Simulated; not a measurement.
# TbH2LiZnP, PBE: a self-consistent calculation at fixed positions

Program: an electronic-structure code (development build), plane waves with its own PAW datasets. The cell is a stack of two films. It was generated, and needn't be a real material.

## Input

Lengths are in Å, energies in eV and positions fractional. Keys for the starting density, mixing and convergence are left out.

```yaml
crystal:
  lattice:
    - [3.820193, 0.061698, 0.048461]
    - [1.856664, -3.373829, 0.000665]
    - [0.086435, 0.048533, 6.920948]
  atoms:
    - { symbol: Tb, position: [0.1885, 0.543858, 0.179826] }
    - { symbol: H, position: [0.51778, 0.872795, 0.287973] }
    - { symbol: H, position: [0.858892, 0.205045, 0.096926] }
    - { symbol: Li, position: [0.450928, 0.004144, 0.895323] }
    - { symbol: Zn, position: [0.787074, 0.333115, 0.644397] }
    - { symbol: P, position: [0.491744, 0.964162, 0.506557] }
kpoints:
  mp_grid: { grid: [5, 5, 3], shift: [0.0, 0.0, 0.0] }
magnetization:
  spin_polarized: true
scf:
  occupations: { method: fermi_dirac }
hamiltonian:
  pseudopotentials: { kind: paw }
  xc: pbe
basis:
  ecutwfc: 420
```

## Result

- Free energy: -14255.8712 eV per cell, -2375.9785 eV per atom (its zero depends on the PAW datasets)
- Energy extrapolated to zero smearing: -14255.7616 eV per cell
- Valence electrons: 41
- k-points at the start of the run: 38
- Spin: collinear
- Total spin moment of the cell: about 5.9 μB

Electrons near each atom are the smooth valence density's integral over a sphere (radii in Å: Tb 1.40, H 0.66, Li 1.40, Zn 1.40, P 1.39). The spheres may overlap, only waves up to 11 Å⁻¹ are summed, and the values aren't ionic charges. The spin moments are the program's own, from other spheres that don't overlap.

| Atom | Electrons | Spin moment, μB |
|---|---|---|
| Tb 1 | 16.78 | 5.64 |
| H 2 | 0.72 | -0.01 |
| H 3 | 0.65 | -0.01 |
| Li 4 | 2.69 | 0.02 |
| Zn 5 | 11.30 | 0.00 |
| P 6 | 4.72 | 0.00 |

Long-wave Fourier components of the smooth valence density, as its integral over the cell times exp(-iG·r), in electrons:

| h k l | d, Å | Re | Im |
|---|---|---|---|
| 0 0 1 | 6.919 | -1.15 | -6.18 |
| 0 0 2 | 3.459 | -7.87 | -17.4 |
| 0 1 0 | 3.403 | -11.7 | -4.17 |
| 1 0 0 | 3.376 | 2.46 | -2.87 |
| 1 1 0 | 3.286 | 1.37 | 4.27 |
| 0 1 -1 | 3.070 | -11.2 | -2.68 |
| 1 0 1 | 3.068 | -14.0 | -12.8 |
| 0 1 1 | 3.038 | 6.27 | 12.1 |
| 1 0 -1 | 3.000 | 16.9 | -6.29 |
| 1 1 1 | 2.985 | 11.3 | 13.3 |
| 1 1 -1 | 2.951 | -17.8 | 3.27 |
| 1 0 2 | 2.451 | -2.58 | -2.58 |
| 0 1 -2 | 2.442 | 12.7 | -12.7 |
| 0 1 2 | 2.410 | 3.05 | 11.7 |

This state isn't known to be the ground state. An open f shell has many self-consistent states, and a run often ends in a higher one.
